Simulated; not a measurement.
# Fe6P3, r2SCAN: a self-consistent calculation at fixed positions

Program: an electronic-structure code (development build), plane waves with its own PAW datasets. The cell matches entry 9012615 of the Crystallography Open Database, at 0.982 times its volume per atom.

## Input

Lengths are in Å, energies in eV and positions fractional. Keys for the starting density, mixing and convergence are left out.

```yaml
crystal:
  lattice:
    - [5.833303, 0.0, 0.0]
    - [-2.916651, 5.051791, 0.0]
    - [0.0, 0.0, 3.437553]
  atoms:
    - { symbol: Fe, position: [0.255, 0.0, 0.0] }
    - { symbol: Fe, position: [0.745, 0.745, 0.0] }
    - { symbol: Fe, position: [0.0, 0.255, 0.0] }
    - { symbol: Fe, position: [0.596, 0.0, 0.5] }
    - { symbol: Fe, position: [0.404, 0.404, 0.5] }
    - { symbol: Fe, position: [0.0, 0.596, 0.5] }
    - { symbol: P, position: [0.33333, 0.66667, 0.0] }
    - { symbol: P, position: [0.66667, 0.33333, 0.0] }
    - { symbol: P, position: [0.0, 0.0, 0.5] }
kpoints:
  mp_grid: { grid: [4, 4, 5], shift: [0.0, 0.0, 0.5] }
magnetization:
  spin_polarized: false
scf:
  occupations: { method: fermi_dirac }
  lower_state_search: "off"
hamiltonian:
  pseudopotentials: { kind: paw }
  xc: r2scan
basis:
  ecutwfc: 500
```

## Result

- Free energy: -29192.9685 eV per cell, -3243.6632 eV per atom (its zero depends on the PAW datasets)
- Energy extrapolated to zero smearing: -29192.7797 eV per cell
- Valence electrons: 111
- k-points at the start of the run: 12
- Spin: not polarised

Electrons near each atom are the smooth valence density's integral over a sphere (radii in Å: Fe 1.40, P 1.39). The spheres may overlap, only waves up to 11 Å⁻¹ are summed, and the values aren't ionic charges.

| Atom | Electrons |
|---|---|
| Fe 1 | 16.56 |
| Fe 2 | 16.56 |
| Fe 3 | 16.56 |
| Fe 4 | 15.97 |
| Fe 5 | 15.97 |
| Fe 6 | 15.97 |
| P 7 | 5.32 |
| P 8 | 5.32 |
| P 9 | 5.57 |

Long-wave Fourier components of the smooth valence density, as its integral over the cell times exp(-iG·r), in electrons:

| h k l | d, Å | Re | Im |
|---|---|---|---|
| 1 0 0 | 5.052 | 4.11 | 0.00 |
| 0 1 0 | 5.052 | 4.11 | 0.00 |
| 1 -1 0 | 5.052 | 4.11 | 0.00 |
| 0 0 1 | 3.438 | 2.38 | 0.00 |
| 2 -1 0 | 2.917 | -21.7 | -0.04 |
| 1 1 0 | 2.917 | -21.7 | 0.04 |
| 1 -2 0 | 2.917 | -21.7 | 0.04 |
| 0 1 1 | 2.842 | 14.4 | 0.00 |
| 0 1 -1 | 2.842 | 14.4 | 0.00 |
| 1 0 1 | 2.842 | 14.4 | 0.00 |
| 1 0 -1 | 2.842 | 14.4 | 0.00 |
| 1 -1 1 | 2.842 | 14.4 | 0.00 |
| 1 -1 -1 | 2.842 | 14.4 | 0.00 |
| 2 0 0 | 2.526 | 7.30 | 0.00 |

This state isn't known to be the ground state.
